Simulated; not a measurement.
# Cs2K2Na4O4, a composed functional: a self-consistent calculation at fixed positions

Program: an electronic-structure code (development build), plane waves with its own PAW datasets. The cell is disordered. It was generated, and needn't be a real material.

## Input

Lengths are in Å, energies in eV and positions fractional. Keys for the starting density, mixing and convergence are left out.

```yaml
crystal:
  lattice:
    - [5.905052, -2.114673, -0.641884]
    - [-0.235552, 6.045969, -0.670044]
    - [1.133761, 0.83696, 8.07933]
  atoms:
    - { symbol: Cs, position: [0.670561, 0.355459, 0.982948] }
    - { symbol: Cs, position: [0.754825, 0.814925, 0.653076] }
    - { symbol: K, position: [0.203491, 0.845312, 0.334096] }
    - { symbol: K, position: [0.163354, 0.446998, 0.646648] }
    - { symbol: Na, position: [0.3635, 0.408501, 0.304778] }
    - { symbol: Na, position: [0.633824, 0.271282, 0.541338] }
    - { symbol: Na, position: [0.737578, 0.014752, 0.281264] }
    - { symbol: Na, position: [0.981586, 0.933502, 0.016336] }
    - { symbol: O, position: [0.096895, 0.326486, 0.943484] }
    - { symbol: O, position: [0.245217, 0.163595, 0.83888] }
    - { symbol: O, position: [0.527924, 0.837915, 0.995317] }
    - { symbol: O, position: [0.125422, 0.636405, 0.037122] }
kpoints:
  mp_grid: { grid: [3, 3, 3], shift: [0.0, 0.5, 0.5] }
magnetization:
  spin_polarized: false
scf:
  occupations: { method: fermi_dirac, width: 0.0408 }
  lower_state_search: "off"
hamiltonian:
  pseudopotentials: { kind: paw }
  xc:
    exchange: { pbe: { weight: 1.0, kappa: 1.022, mu: 0.1415 } }
    correlation: lyp
basis:
  ecutwfc: 420
```

## Result

- Free energy: -22372.9299 eV per cell, -1864.4108 eV per atom (its zero depends on the PAW datasets)
- Energy extrapolated to zero smearing: -22372.8978 eV per cell
- Valence electrons: 96
- k-points at the start of the run: 14
- Spin: not polarised

Electrons near each atom are the smooth valence density's integral over a sphere (radii in Å: Cs 1.40, K 1.40, Na 1.40, O 0.95). The spheres may overlap, only waves up to 11 Å⁻¹ are summed, and the values aren't ionic charges.

| Atom | Electrons |
|---|---|
| Cs 1 | 6.73 |
| Cs 2 | 6.70 |
| K 3 | 7.88 |
| K 4 | 7.91 |
| Na 5 | 8.30 |
| Na 6 | 8.39 |
| Na 7 | 8.33 |
| Na 8 | 8.44 |
| O 9 | 5.35 |
| O 10 | 5.41 |
| O 11 | 5.33 |
| O 12 | 5.35 |

Long-wave Fourier components of the smooth valence density, as its integral over the cell times exp(-iG·r), in electrons:

| h k l | d, Å | Re | Im |
|---|---|---|---|
| 0 0 1 | 8.200 | 10.5 | -2.71 |
| 1 0 0 | 5.886 | 2.85 | -4.41 |
| 0 1 0 | 5.683 | 2.91 | -6.12 |
| 1 -1 0 | 5.103 | 3.68 | 7.38 |
| 1 0 -1 | 4.805 | 11.5 | -9.12 |
| 1 0 1 | 4.759 | 10.6 | 0.51 |
| 0 1 -1 | 4.705 | -2.46 | 12.1 |
| 0 1 1 | 4.638 | 11.6 | -1.39 |
| 1 -1 1 | 4.342 | 3.91 | 6.24 |
| 1 -1 -1 | 4.323 | 3.38 | -1.79 |
| 0 0 2 | 4.100 | 11.3 | 4.68 |
| 1 1 0 | 3.509 | 3.01 | 20.7 |
| 1 0 -2 | 3.381 | -6.21 | 10.1 |
| 0 1 -2 | 3.349 | -7.99 | -5.96 |

This state isn't known to be the ground state.
